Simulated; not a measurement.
# Sb2Eu2Re2F2, r2SCAN: a self-consistent calculation at fixed positions

Program: an electronic-structure code (development build), plane waves with its own PAW datasets. The cell is a known structure type with other elements put in, at an estimated volume. It was generated, and needn't be a real material.

## Input

Lengths are in Å, energies in eV and positions fractional. Keys for the starting density, mixing and convergence are left out.

```yaml
crystal:
  lattice:
    - [4.368239, 0.0, 0.0]
    - [0.0, 4.368239, 0.0]
    - [0.0, 0.0, 9.558566]
  atoms:
    - { symbol: Sb, position: [0.0, 0.5, 0.31903] }
    - { symbol: Sb, position: [0.5, 0.0, 0.68097] }
    - { symbol: Eu, position: [0.5, 0.0, 0.13954] }
    - { symbol: Eu, position: [0.0, 0.5, 0.86046] }
    - { symbol: Re, position: [0.0, 0.0, 0.5] }
    - { symbol: Re, position: [0.5, 0.5, 0.5] }
    - { symbol: F, position: [0.5, 0.5, 0.0] }
    - { symbol: F, position: [0.0, 0.0, 0.0] }
kpoints:
  mp_grid: { grid: [4, 4, 2], shift: [0.5, 0.5, 0.0] }
magnetization:
  spin_polarized: false
scf:
  occupations: { method: cold, width: 0.0452 }
hamiltonian:
  pseudopotentials: { kind: paw }
  xc: r2scan
basis:
  ecutwfc: 500
```

## Result

- Free energy: -53929.7779 eV per cell, -6741.2222 eV per atom (its zero depends on the PAW datasets)
- Energy extrapolated to zero smearing: -53929.7714 eV per cell
- Valence electrons: 108
- k-points at the start of the run: 16 (the crystal's symmetry wasn't imposed)
- Spin: not polarised

Electrons near each atom are the smooth valence density's integral over a sphere (radii in Å: Sb 1.40, Eu 1.40, Re 1.40, F 0.96). The spheres may overlap, only waves up to 11 Å⁻¹ are summed, and the values aren't ionic charges.

| Atom | Electrons |
|---|---|
| Sb 1 | 13.27 |
| Sb 2 | 13.27 |
| Eu 3 | 14.64 |
| Eu 4 | 14.64 |
| Re 5 | 13.38 |
| Re 6 | 13.38 |
| F 7 | 6.73 |
| F 8 | 6.73 |

Long-wave Fourier components of the smooth valence density, as its integral over the cell times exp(-iG·r), in electrons:

| h k l | d, Å | Re | Im |
|---|---|---|---|
| 0 0 1 | 9.559 | -6.27 | 0.00 |
| 0 0 2 | 4.779 | 16.0 | 0.00 |
| 0 1 1 | 3.973 | 0.00 | 1.50 |
| 0 1 -1 | 3.973 | 0.00 | -1.52 |
| 1 0 1 | 3.973 | 0.00 | -1.51 |
| 1 0 -1 | 3.973 | 0.00 | 1.51 |
| 0 1 2 | 3.224 | 0.00 | -34.4 |
| 0 1 -2 | 3.224 | 0.00 | 34.4 |
| 1 0 2 | 3.224 | 0.00 | 34.4 |
| 1 0 -2 | 3.224 | 0.00 | -34.4 |
| 0 0 3 | 3.186 | -5.86 | 0.00 |
| 1 1 0 | 3.089 | -10.0 | 0.00 |
| 1 -1 0 | 3.089 | -10.0 | 0.00 |
| 1 1 1 | 2.939 | -9.97 | 0.00 |

A later search on this cell and these settings reached a state 2.3 meV per atom lower, so the state above isn't the ground state.
